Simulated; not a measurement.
# Mn2Tl4O4, r2SCAN +U: a self-consistent calculation at fixed positions

Program: an electronic-structure code (development build), plane waves with its own PAW datasets. The cell is a known structure type with other elements put in, at an estimated volume. It was generated, and needn't be a real material.

## Input

Lengths are in Å, energies in eV and positions fractional. Keys for the starting density, mixing and convergence are left out.

```yaml
crystal:
  lattice:
    - [1.6287552, 2.82108764, 0.0]
    - [-3.25750837, 3.76145052, 8.93834899]
    - [1.6287552, 0.94036288, 8.93834899]
  atoms:
    - { symbol: Mn, position: [0.0, 0.0, 0.0], spin: 4.5 }
    - { symbol: Mn, position: [0.5, 0.5, 0.5], spin: 4.5 }
    - { symbol: Tl, position: [0.179075, 0.606975, 0.034875] }
    - { symbol: Tl, position: [0.679075, 0.106975, 0.534875] }
    - { symbol: Tl, position: [0.320925, 0.893025, 0.465125] }
    - { symbol: Tl, position: [0.820925, 0.393025, 0.965125] }
    - { symbol: O, position: [0.436165, 0.187945, 0.939725] }
    - { symbol: O, position: [0.936165, 0.687945, 0.439725] }
    - { symbol: O, position: [0.063835, 0.312055, 0.560275] }
    - { symbol: O, position: [0.563835, 0.812055, 0.060275] }
kpoints:
  mp_grid: { grid: [6, 3, 4], shift: [0.5, 0.0, 0.0] }
magnetization:
  spin_polarized: true
scf:
  occupations: { method: fermi_dirac }
hamiltonian:
  pseudopotentials: { kind: paw }
  xc: r2scan
  hubbard: { projectors: atomic, sites: [{ species: Mn, l: d, u_eff: 5.31 }] }
basis:
  ecutwfc: 500
```

## Result

- Free energy: -55912.6615 eV per cell, -5591.2662 eV per atom (its zero depends on the PAW datasets)
- Energy extrapolated to zero smearing: -55912.5890 eV per cell
- Valence electrons: 106
- k-points at the start of the run: 36
- Spin: collinear
- Total spin moment of the cell: about 8.9 μB

Electrons near each atom are the smooth valence density's integral over a sphere (radii in Å: Mn 1.40, Tl 1.40, O 0.95). The spheres may overlap, only waves up to 11 Å⁻¹ are summed, and the values aren't ionic charges. The spin moments are the program's own, from other spheres that don't overlap.

| Atom | Electrons | Spin moment, μB |
|---|---|---|
| Mn 1 | 14.02 | 4.20 |
| Mn 2 | 14.02 | 4.20 |
| Tl 3 | 11.28 | 0.02 |
| Tl 4 | 11.28 | 0.02 |
| Tl 5 | 11.28 | 0.02 |
| Tl 6 | 11.28 | 0.02 |
| O 7 | 5.59 | -0.19 |
| O 8 | 5.59 | -0.19 |
| O 9 | 5.59 | -0.19 |
| O 10 | 5.59 | -0.19 |

Long-wave Fourier components of the smooth valence density, as its integral over the cell times exp(-iG·r), in electrons:

| h k l | d, Å | Re | Im |
|---|---|---|---|
| 0 1 1 | 8.938 | 14.7 | 0.00 |
| 0 2 2 | 4.469 | 16.0 | 0.00 |
| 0 3 3 | 2.979 | 31.3 | 0.00 |
| 1 0 1 | 2.806 | 13.3 | 0.00 |
| 1 1 0 | 2.806 | 13.3 | 0.00 |
| 0 2 0 | 2.806 | 13.3 | 0.00 |
| 1 2 1 | 2.761 | -2.89 | 0.00 |
| 1 -1 0 | 2.761 | -2.89 | 0.00 |
| 0 1 -1 | 2.761 | -2.89 | 0.00 |
| 1 1 2 | 2.600 | 16.9 | 0.00 |
| 1 0 -1 | 2.600 | 16.9 | 0.00 |
| 0 3 1 | 2.600 | 16.9 | 0.00 |
| 1 3 2 | 2.497 | 49.7 | 0.00 |
| 1 -2 -1 | 2.497 | 49.7 | 0.00 |

This state isn't known to be the ground state.
